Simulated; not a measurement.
# Os5F30K5, r2SCAN: a self-consistent calculation at fixed positions

Program: an electronic-structure code (development build), plane waves with its own PAW datasets. The cell is a slab in vacuum. It was generated, and needn't be a real material.

## Input

Lengths are in Å, energies in eV and positions fractional. Keys for the starting density, mixing and convergence are left out.

```yaml
crystal:
  lattice:
    - [5.358599, 0.0, 0.0]
    - [-0.463852, -5.154569, 0.0]
    - [0.0, 0.0, 39.47005781]
  atoms:
    - { symbol: Os, position: [0.914721, 0.892426, 0.27612278] }
    - { symbol: Os, position: [0.826727, 0.766333, 0.39114363] }
    - { symbol: Os, position: [0.659254, 0.661233, 0.50513662] }
    - { symbol: Os, position: [0.547151, 0.500307, 0.63077456] }
    - { symbol: Os, position: [0.42676, 0.33329, 0.74905005] }
    - { symbol: F, position: [0.659808, 0.067072, 0.24552557] }
    - { symbol: F, position: [0.565278, 0.899205, 0.3637413] }
    - { symbol: F, position: [0.415019, 0.767346, 0.48718282] }
    - { symbol: F, position: [0.283318, 0.607793, 0.60301366] }
    - { symbol: F, position: [0.159878, 0.444067, 0.72409328] }
    - { symbol: F, position: [0.075047, 0.738085, 0.23862189] }
    - { symbol: F, position: [0.949403, 0.59343, 0.35473498] }
    - { symbol: F, position: [0.796473, 0.433095, 0.47555717] }
    - { symbol: F, position: [0.679515, 0.329798, 0.59555192] }
    - { symbol: F, position: [0.612641, 0.191961, 0.71857328] }
    - { symbol: F, position: [0.6989, 0.585449, 0.28491212] }
    - { symbol: F, position: [0.57776, 0.498744, 0.40192529] }
    - { symbol: F, position: [0.480846, 0.322602, 0.52734717] }
    - { symbol: F, position: [0.345759, 0.168624, 0.64452859] }
    - { symbol: F, position: [0.224604, 0.049282, 0.75930489] }
    - { symbol: F, position: [0.211643, 0.799459, 0.3022582] }
    - { symbol: F, position: [0.087375, 0.650493, 0.41798055] }
    - { symbol: F, position: [0.937961, 0.493246, 0.53969546] }
    - { symbol: F, position: [0.811848, 0.349408, 0.65349813] }
    - { symbol: F, position: [0.665053, 0.226096, 0.7753151] }
    - { symbol: F, position: [0.765266, 0.086138, 0.30530045] }
    - { symbol: F, position: [0.646568, 0.920376, 0.42827585] }
    - { symbol: F, position: [0.552069, 0.823413, 0.54251614] }
    - { symbol: F, position: [0.384827, 0.645086, 0.66118053] }
    - { symbol: F, position: [0.272594, 0.479724, 0.78464688] }
    - { symbol: F, position: [0.110936, 0.210929, 0.26349591] }
    - { symbol: F, position: [0.990997, 0.071472, 0.37901967] }
    - { symbol: F, position: [0.91537, 0.915746, 0.49748456] }
    - { symbol: F, position: [0.74957, 0.752197, 0.62232079] }
    - { symbol: F, position: [0.664126, 0.626736, 0.73712652] }
    - { symbol: K, position: [0.479004, 0.481303, 0.21535312] }
    - { symbol: K, position: [0.355353, 0.363109, 0.33149471] }
    - { symbol: K, position: [0.284479, 0.196195, 0.45165127] }
    - { symbol: K, position: [0.111322, 0.041935, 0.57046368] }
    - { symbol: K, position: [0.976865, 0.915361, 0.69606025] }
kpoints:
  mp_grid: { grid: [4, 4, 1], shift: [0.5, 0.5, 0.0] }
magnetization:
  spin_polarized: false
scf:
  occupations: { method: gaussian, width: 0.1236 }
  lower_state_search: "off"
hamiltonian:
  pseudopotentials: { kind: paw }
  xc: r2scan
efield:
  axis: 3
  dipole_correction: true
basis:
  ecutwfc: 500
```

## Result

- Free energy: -88985.3199 eV per cell, -2224.6330 eV per atom (its zero depends on the PAW datasets)
- Energy extrapolated to zero smearing: -88984.9838 eV per cell
- Valence electrons: 335
- k-points at the start of the run: 8
- Spin: not polarised

Electrons near each atom are the smooth valence density's integral over a sphere (radii in Å: Os 1.40, F 0.96, K 1.40). The spheres may overlap, only waves up to 11 Å⁻¹ are summed, and the values aren't ionic charges.

| Atom | Electrons |
|---|---|
| Os 1 | 15.54 |
| Os 2 | 15.84 |
| Os 3 | 16.36 |
| Os 4 | 16.93 |
| Os 5 | 16.58 |
| F 6 | 6.70 |
| F 7 | 6.73 |
| F 8 | 6.97 |
| F 9 | 6.74 |
| F 10 | 6.76 |
| F 11 | 6.75 |
| F 12 | 6.77 |
| F 13 | 6.76 |
| F 14 | 6.77 |
| F 15 | 6.84 |
| F 16 | 6.73 |
| F 17 | 6.75 |
| F 18 | 6.66 |
| F 19 | 6.71 |
| F 20 | 6.80 |
| F 21 | 6.70 |
| F 22 | 6.74 |
| F 23 | 6.65 |
| F 24 | 6.75 |
| F 25 | 6.80 |
| F 26 | 6.81 |
| F 27 | 6.73 |
| F 28 | 6.79 |
| F 29 | 6.89 |
| F 30 | 6.74 |
| F 31 | 6.73 |
| F 32 | 6.79 |
| F 33 | 6.76 |
| F 34 | 6.95 |
| F 35 | 6.73 |
| K 36 | 7.77 |
| K 37 | 7.79 |
| K 38 | 7.78 |
| K 39 | 7.77 |
| K 40 | 7.79 |

Long-wave Fourier components of the smooth valence density, as its integral over the cell times exp(-iG·r), in electrons:

| h k l | d, Å | Re | Im |
|---|---|---|---|
| 0 0 1 | 39.470 | -172 | 2.90 |
| 0 0 2 | 19.735 | -52.8 | 4.80 |
| 0 0 3 | 13.157 | 40.5 | -4.17 |
| 0 0 4 | 9.867 | 47.0 | -6.95 |
| 0 0 5 | 7.894 | -6.73 | 1.56 |
| 0 0 6 | 6.578 | -37.5 | 13.2 |
| 0 0 7 | 5.639 | -23.4 | 0.66 |
| 1 0 0 | 5.337 | -26.7 | 33.6 |
| 1 0 1 | 5.289 | 34.9 | -73.1 |
| 1 0 -1 | 5.289 | -7.88 | 9.07 |
| 0 1 0 | 5.155 | -27.0 | 18.5 |
| 1 0 2 | 5.152 | -12.5 | 44.3 |
| 1 0 -2 | 5.152 | 5.92 | -9.05 |
| 0 1 1 | 5.111 | 56.0 | -62.4 |

This state isn't known to be the ground state.
